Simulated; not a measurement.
# Se6Ga2N6, r2SCAN: a self-consistent calculation at fixed positions

Program: an electronic-structure code (development build), plane waves with its own PAW datasets. The cell is a known structure type with other elements put in, at an estimated volume. It was generated, and needn't be a real material.

## Input

Lengths are in Å, energies in eV and positions fractional. Keys for the starting density, mixing and convergence are left out.

```yaml
crystal:
  lattice:
    - [7.21085, 0.0, 0.0]
    - [-3.605425, 6.244783, 0.0]
    - [0.0, 0.0, 5.143816]
  atoms:
    - { symbol: Se, position: [0.35678, 0.28378, 0.25] }
    - { symbol: Se, position: [0.073, 0.35678, 0.75] }
    - { symbol: Se, position: [0.71622, 0.073, 0.25] }
    - { symbol: Se, position: [0.64322, 0.71622, 0.75] }
    - { symbol: Se, position: [0.927, 0.64322, 0.25] }
    - { symbol: Se, position: [0.28378, 0.927, 0.75] }
    - { symbol: Ga, position: [0.3333, 0.6667, 0.25] }
    - { symbol: Ga, position: [0.6666, 0.3333, 0.75] }
    - { symbol: "N", position: [0.0922, 0.3988, 0.25] }
    - { symbol: "N", position: [0.6934, 0.0922, 0.75] }
    - { symbol: "N", position: [0.6012, 0.6934, 0.25] }
    - { symbol: "N", position: [0.9078, 0.6012, 0.75] }
    - { symbol: "N", position: [0.3066, 0.9078, 0.25] }
    - { symbol: "N", position: [0.3988, 0.3066, 0.75] }
kpoints:
  mp_grid: { grid: [3, 3, 4], shift: [0.0, 0.0, 0.5] }
magnetization:
  spin_polarized: false
scf:
  occupations: { method: methfessel_paxton, width: 0.0176 }
  lower_state_search: "off"
hamiltonian:
  pseudopotentials: { kind: paw }
  xc: r2scan
basis:
  ecutwfc: 500
```

## Result

- Free energy: -42736.5386 eV per cell, -3052.6099 eV per atom (its zero depends on the PAW datasets)
- Energy extrapolated to zero smearing: -42736.5384 eV per cell
- Valence electrons: 152
- k-points at the start of the run: 10
- Spin: not polarised

Electrons near each atom are the smooth valence density's integral over a sphere (radii in Å: Se 1.40, Ga 1.40, N 1.02). The spheres may overlap, only waves up to 11 Å⁻¹ are summed, and the values aren't ionic charges.

| Atom | Electrons |
|---|---|
| Se 1 | 14.60 |
| Se 2 | 14.60 |
| Se 3 | 14.60 |
| Se 4 | 14.60 |
| Se 5 | 14.60 |
| Se 6 | 14.60 |
| Ga 7 | 13.09 |
| Ga 8 | 13.09 |
| N 9 | 4.54 |
| N 10 | 4.55 |
| N 11 | 4.54 |
| N 12 | 4.54 |
| N 13 | 4.55 |
| N 14 | 4.54 |

Long-wave Fourier components of the smooth valence density, as its integral over the cell times exp(-iG·r), in electrons:

| h k l | d, Å | Re | Im |
|---|---|---|---|
| 0 1 0 | 6.245 | -12.6 | 0.00 |
| 1 0 0 | 6.245 | -12.6 | 0.00 |
| 1 -1 0 | 6.245 | -12.6 | 0.00 |
| 0 1 1 | 3.970 | 8.80 | 0.00 |
| 0 1 -1 | 3.970 | -8.80 | 0.00 |
| 1 0 1 | 3.970 | -8.80 | -0.01 |
| 1 0 -1 | 3.970 | 8.80 | 0.01 |
| 1 -1 1 | 3.970 | 8.80 | 0.01 |
| 1 -1 -1 | 3.970 | -8.80 | -0.01 |
| 1 1 0 | 3.605 | -19.2 | 0.01 |
| 1 -2 0 | 3.605 | -19.2 | 0.01 |
| 2 -1 0 | 3.605 | -19.2 | 0.01 |
| 0 2 0 | 3.122 | -21.2 | 0.00 |
| 2 0 0 | 3.122 | -21.2 | -0.01 |

This state isn't known to be the ground state.
